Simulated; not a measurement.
# NaI, a composed functional: a self-consistent calculation at fixed positions

Program: an electronic-structure code (development build), plane waves with its own PAW datasets. The cell is a known structure type with other elements put in, then strained and with its atoms displaced. It was generated, and needn't be a real material.

## Input

Lengths are in Å, energies in eV and positions fractional. Keys for the starting density, mixing and convergence are left out.

```yaml
crystal:
  lattice:
    - [-4.9e-05, 3.18531, 3.183994]
    - [3.185088, 0.000541, 3.183404]
    - [3.186228, 3.185859, -0.000599]
  atoms:
    - { symbol: Na, position: [0.956387, 0.017434, 0.0109] }
    - { symbol: I, position: [0.45202, 0.524469, 0.513741] }
kpoints:
  mp_grid: { grid: [5, 5, 5], shift: [0.0, 0.0, 0.0] }
magnetization:
  spin_polarized: false
scf:
  occupations: { method: tetrahedron }
  lower_state_search: "off"
hamiltonian:
  pseudopotentials: { kind: paw }
  xc: { exchange: r2scan, correlation: pbe }
basis:
  ecutwfc: 500
```

## Result

- Free energy: -9019.3105 eV per cell, -4509.6552 eV per atom (its zero depends on the PAW datasets)
- Valence electrons: 26
- k-points at the start of the run: 63
- Spin: not polarised

Electrons near each atom are the smooth valence density's integral over a sphere (radii in Å: Na 1.40, I 1.40). The spheres may overlap, only waves up to 11 Å⁻¹ are summed, and the values aren't ionic charges.

| Atom | Electrons |
|---|---|
| Na 1 | 8.19 |
| I 2 | 15.17 |

Long-wave Fourier components of the smooth valence density, as its integral over the cell times exp(-iG·r), in electrons:

| h k l | d, Å | Re | Im |
|---|---|---|---|
| 0 0 1 | 3.679 | -4.71 | 0.54 |
| 1 0 0 | 3.678 | -4.47 | -1.60 |
| 1 1 1 | 3.678 | -4.75 | -0.04 |
| 0 1 0 | 3.677 | -4.63 | 1.04 |
| 0 1 1 | 3.186 | 17.0 | -3.73 |
| 1 0 1 | 3.185 | 17.1 | 3.66 |
| 1 1 0 | 3.184 | 17.2 | 2.68 |
| 1 1 2 | 2.253 | 13.3 | -0.03 |
| 1 0 -1 | 2.252 | 12.4 | 4.77 |
| 1 -1 0 | 2.252 | 12.1 | 5.45 |
| 0 1 -1 | 2.252 | 13.2 | -0.74 |
| 2 1 1 | 2.252 | 12.4 | 4.75 |
| 1 2 1 | 2.252 | 13.2 | -0.77 |
| 0 1 2 | 1.921 | -0.72 | 0.68 |

This state isn't known to be the ground state.
